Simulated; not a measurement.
# Pt4In2Sr4, PBE: a self-consistent calculation at fixed positions

Program: an electronic-structure code (development build), plane waves with its own PAW datasets. The cell is strained, with displaced atoms. It was generated, and needn't be a real material.

## Input

Lengths are in Å, energies in eV and positions fractional. Keys for the starting density, mixing and convergence are left out.

```yaml
crystal:
  lattice:
    - [5.209447, 3.040069, 6.7e-05]
    - [5.213276, -3.046632, 0.003138]
    - [1.917743, 0.002936, -8.204087]
  atoms:
    - { symbol: Pt, position: [0.272445, 0.973371, 0.969778] }
    - { symbol: Pt, position: [0.983389, 0.752155, 0.497729] }
    - { symbol: Pt, position: [0.77682, 0.960493, 0.011064] }
    - { symbol: Pt, position: [0.995752, 0.279949, 0.530377] }
    - { symbol: In, position: [0.068595, 0.880261, 0.748338] }
    - { symbol: In, position: [0.855813, 0.16512, 0.230178] }
    - { symbol: Sr, position: [0.483489, 0.219013, 0.625059] }
    - { symbol: Sr, position: [0.830184, 0.513338, 0.820504] }
    - { symbol: Sr, position: [0.476621, 0.748344, 0.409499] }
    - { symbol: Sr, position: [0.184496, 0.528783, 0.130441] }
kpoints:
  mp_grid: { grid: [4, 4, 3], shift: [0.0, 0.0, 0.5] }
magnetization:
  spin_polarized: false
scf:
  occupations: { method: cold, width: 0.0533 }
  lower_state_search: "off"
hamiltonian:
  pseudopotentials: { kind: paw }
  xc: pbe
basis:
  ecutwfc: 420
```

## Result

- Free energy: -75470.3972 eV per cell, -7547.0397 eV per atom (its zero depends on the PAW datasets)
- Energy extrapolated to zero smearing: -75470.3969 eV per cell
- Valence electrons: 138
- k-points at the start of the run: 26
- Spin: not polarised

Electrons near each atom are the smooth valence density's integral over a sphere (radii in Å: Pt 1.40, In 1.40, Sr 1.40). The spheres may overlap, only waves up to 11 Å⁻¹ are summed, and the values aren't ionic charges.

| Atom | Electrons |
|---|---|
| Pt 1 | 16.87 |
| Pt 2 | 17.01 |
| Pt 3 | 17.02 |
| Pt 4 | 17.00 |
| In 5 | 11.83 |
| In 6 | 11.51 |
| Sr 7 | 8.10 |
| Sr 8 | 8.15 |
| Sr 9 | 8.09 |
| Sr 10 | 8.12 |

Long-wave Fourier components of the smooth valence density, as its integral over the cell times exp(-iG·r), in electrons:

| h k l | d, Å | Re | Im |
|---|---|---|---|
| 0 0 1 | 8.205 | -2.47 | 8.04 |
| 0 1 0 | 5.223 | 27.0 | 6.77 |
| 1 0 0 | 5.217 | 38.9 | 3.73 |
| 1 1 0 | 5.075 | 9.04 | 2.79 |
| 1 1 1 | 4.836 | 5.83 | -2.23 |
| 0 1 1 | 4.658 | 18.8 | 7.64 |
| 1 0 1 | 4.657 | -8.10 | 3.78 |
| 0 1 -1 | 4.191 | 25.9 | 1.11 |
| 1 0 -1 | 4.185 | -19.2 | -5.62 |
| 0 0 2 | 4.102 | 32.1 | -6.10 |
| 1 1 -1 | 3.934 | -1.92 | 6.78 |
| 1 1 2 | 3.618 | 2.74 | 0.39 |
| 1 0 2 | 3.427 | 6.56 | -9.83 |
| 0 1 2 | 3.425 | -1.96 | 11.7 |

This state isn't known to be the ground state.
